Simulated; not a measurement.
# Tm6Ge6Co4, a composed functional: a self-consistent calculation at fixed positions

Program: an electronic-structure code (development build), plane waves with its own PAW datasets. The cell is a known structure type with other elements put in, at an estimated volume. It was generated, and needn't be a real material.

## Input

Lengths are in Å, energies in eV and positions fractional. Keys for the starting density, mixing and convergence are left out.

```yaml
crystal:
  lattice:
    - [4.271991, 0.0, 0.0]
    - [2.135995, -5.201185, 0.0]
    - [0.0, 0.0, -13.87297]
  atoms:
    - { symbol: Tm, position: [0.141, 0.718, 0.75] }
    - { symbol: Tm, position: [0.859, 0.282, 0.25] }
    - { symbol: Ge, position: [0.85, 0.3, 0.75] }
    - { symbol: Ge, position: [0.15, 0.7, 0.25] }
    - { symbol: Ge, position: [0.1203, 0.7594, 0.9596] }
    - { symbol: Ge, position: [0.8797, 0.2406, 0.4596] }
    - { symbol: Ge, position: [0.8797, 0.2406, 0.0404] }
    - { symbol: Ge, position: [0.1203, 0.7594, 0.5404] }
    - { symbol: Tm, position: [0.417, 0.166, 0.8895] }
    - { symbol: Tm, position: [0.583, 0.834, 0.3895] }
    - { symbol: Tm, position: [0.583, 0.834, 0.1105] }
    - { symbol: Tm, position: [0.417, 0.166, 0.6105] }
    - { symbol: Co, position: [0.7099, 0.5802, 0.9055] }
    - { symbol: Co, position: [0.2901, 0.4198, 0.4055] }
    - { symbol: Co, position: [0.2901, 0.4198, 0.0945] }
    - { symbol: Co, position: [0.7099, 0.5802, 0.5945] }
kpoints:
  mp_grid: { grid: [5, 4, 2], shift: [0.0, 0.0, 0.0] }
magnetization:
  spin_polarized: false
scf:
  occupations: { method: methfessel_paxton, width: 0.0345 }
  lower_state_search: "off"
hamiltonian:
  pseudopotentials: { kind: paw }
  xc: { exchange: b88, correlation: pbe }
basis:
  ecutwfc: 420
```

## Result

- Free energy: -124041.4538 eV per cell, -7752.5909 eV per atom (its zero depends on the PAW datasets)
- Energy extrapolated to zero smearing: -124041.4575 eV per cell
- Valence electrons: 290
- k-points at the start of the run: 22
- Spin: not polarised

Electrons near each atom are the smooth valence density's integral over a sphere (radii in Å: Tm 1.40, Ge 1.40, Co 1.39). The spheres may overlap, only waves up to 11 Å⁻¹ are summed, and the values aren't ionic charges.

| Atom | Electrons |
|---|---|
| Tm 1 | 20.94 |
| Tm 2 | 20.94 |
| Ge 3 | 13.12 |
| Ge 4 | 13.12 |
| Ge 5 | 13.12 |
| Ge 6 | 13.12 |
| Ge 7 | 13.12 |
| Ge 8 | 13.12 |
| Tm 9 | 20.94 |
| Tm 10 | 20.94 |
| Tm 11 | 20.94 |
| Tm 12 | 20.94 |
| Co 13 | 16.69 |
| Co 14 | 16.69 |
| Co 15 | 16.69 |
| Co 16 | 16.69 |

Long-wave Fourier components of the smooth valence density, as its integral over the cell times exp(-iG·r), in electrons:

| h k l | d, Å | Re | Im |
|---|---|---|---|
| 0 0 2 | 6.936 | 16.3 | 0.00 |
| 0 1 0 | 5.201 | -26.3 | 0.00 |
| 0 1 1 | 4.870 | -0.56 | 0.00 |
| 0 1 -1 | 4.870 | 0.56 | 0.00 |
| 0 1 2 | 4.161 | 4.60 | 0.00 |
| 0 1 -2 | 4.161 | 4.60 | 0.00 |
| 1 0 0 | 3.952 | -8.56 | 0.00 |
| 1 1 0 | 3.952 | -8.56 | 0.00 |
| 1 0 1 | 3.800 | 9.55 | 0.00 |
| 1 0 -1 | 3.800 | -9.55 | 0.00 |
| 1 1 1 | 3.800 | -9.56 | 0.00 |
| 1 1 -1 | 3.800 | 9.56 | 0.00 |
| 0 0 4 | 3.468 | -25.6 | 0.00 |
| 0 1 3 | 3.456 | 10.2 | 0.00 |

This state isn't known to be the ground state.
